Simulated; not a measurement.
# Te10Hf2Se, a composed functional: a self-consistent calculation at fixed positions

Program: an electronic-structure code (development build), plane waves with its own PAW datasets. The cell is a crystal's, with a point defect. It was generated, and needn't be a real material.

## Input

Lengths are in Å, energies in eV and positions fractional. Keys for the starting density, mixing and convergence are left out.

```yaml
crystal:
  lattice:
    - [4.01359, -0.017707, -0.071383]
    - [2.039079, -7.408466, -0.18616]
    - [0.246608, -0.285113, -13.759384]
  atoms:
    - { symbol: Te, position: [0.67162, 0.667666, 0.761488] }
    - { symbol: Te, position: [0.384518, 0.338165, 0.256676] }
    - { symbol: Te, position: [0.203923, 0.612474, 0.576144] }
    - { symbol: Te, position: [0.790015, 0.455403, 0.072716] }
    - { symbol: Te, position: [0.754497, 0.416507, 0.444172] }
    - { symbol: Te, position: [0.18615, 0.54219, 0.934525] }
    - { symbol: Hf, position: [0.317445, 0.384839, 0.745967] }
    - { symbol: Hf, position: [0.674388, 0.624748, 0.256394] }
    - { symbol: Te, position: [0.911106, 0.133743, 0.837055] }
    - { symbol: Te, position: [0.049244, 0.853381, 0.357537] }
    - { symbol: Te, position: [0.130353, 0.842773, 0.137454] }
    - { symbol: Te, position: [0.964851, 0.131882, 0.639569] }
    - { symbol: Se, position: [0.670254, 0.908492, 0.523653] }
kpoints:
  mp_grid: { grid: [5, 3, 2], shift: [0.5, 0.0, 0.0] }
magnetization:
  spin_polarized: false
scf:
  occupations: { method: fermi_dirac }
  lower_state_search: "off"
hamiltonian:
  pseudopotentials: { kind: paw }
  xc: { exchange: r2scan, correlation: pbesol }
basis:
  ecutwfc: 500
```

## Result

- Free energy: -107019.9568 eV per cell, -8232.3044 eV per atom (its zero depends on the PAW datasets)
- Energy extrapolated to zero smearing: -107019.8369 eV per cell
- Valence electrons: 228
- k-points at the start of the run: 16
- Spin: not polarised

Electrons near each atom are the smooth valence density's integral over a sphere (radii in Å: Te 1.40, Hf 1.40, Se 1.40). The spheres may overlap, only waves up to 11 Å⁻¹ are summed, and the values aren't ionic charges.

| Atom | Electrons |
|---|---|
| Te 1 | 14.16 |
| Te 2 | 14.14 |
| Te 3 | 14.06 |
| Te 4 | 14.17 |
| Te 5 | 14.03 |
| Te 6 | 14.15 |
| Hf 7 | 23.89 |
| Hf 8 | 23.89 |
| Te 9 | 14.14 |
| Te 10 | 14.10 |
| Te 11 | 14.10 |
| Te 12 | 14.07 |
| Se 13 | 14.95 |

Long-wave Fourier components of the smooth valence density, as its integral over the cell times exp(-iG·r), in electrons:

| h k l | d, Å | Re | Im |
|---|---|---|---|
| 0 0 1 | 13.744 | -18.3 | 4.69 |
| 0 1 0 | 7.395 | -52.1 | 13.5 |
| 0 0 2 | 6.872 | -38.5 | -5.14 |
| 0 1 1 | 6.626 | 15.3 | -2.67 |
| 0 1 -1 | 6.404 | -47.5 | -10.2 |
| 0 1 2 | 5.140 | 22.7 | 4.16 |
| 0 1 -2 | 4.934 | 12.6 | 12.3 |
| 0 0 3 | 4.581 | -11.3 | 1.82 |
| 0 1 3 | 3.968 | -27.1 | -2.16 |
| 1 1 0 | 3.879 | 18.4 | 6.57 |
| 1 0 0 | 3.864 | 12.6 | 10.7 |
| 0 1 -3 | 3.825 | 3.71 | -8.65 |
| 1 1 1 | 3.778 | -19.5 | -12.0 |
| 1 0 1 | 3.743 | 24.5 | -5.02 |

This state isn't known to be the ground state.
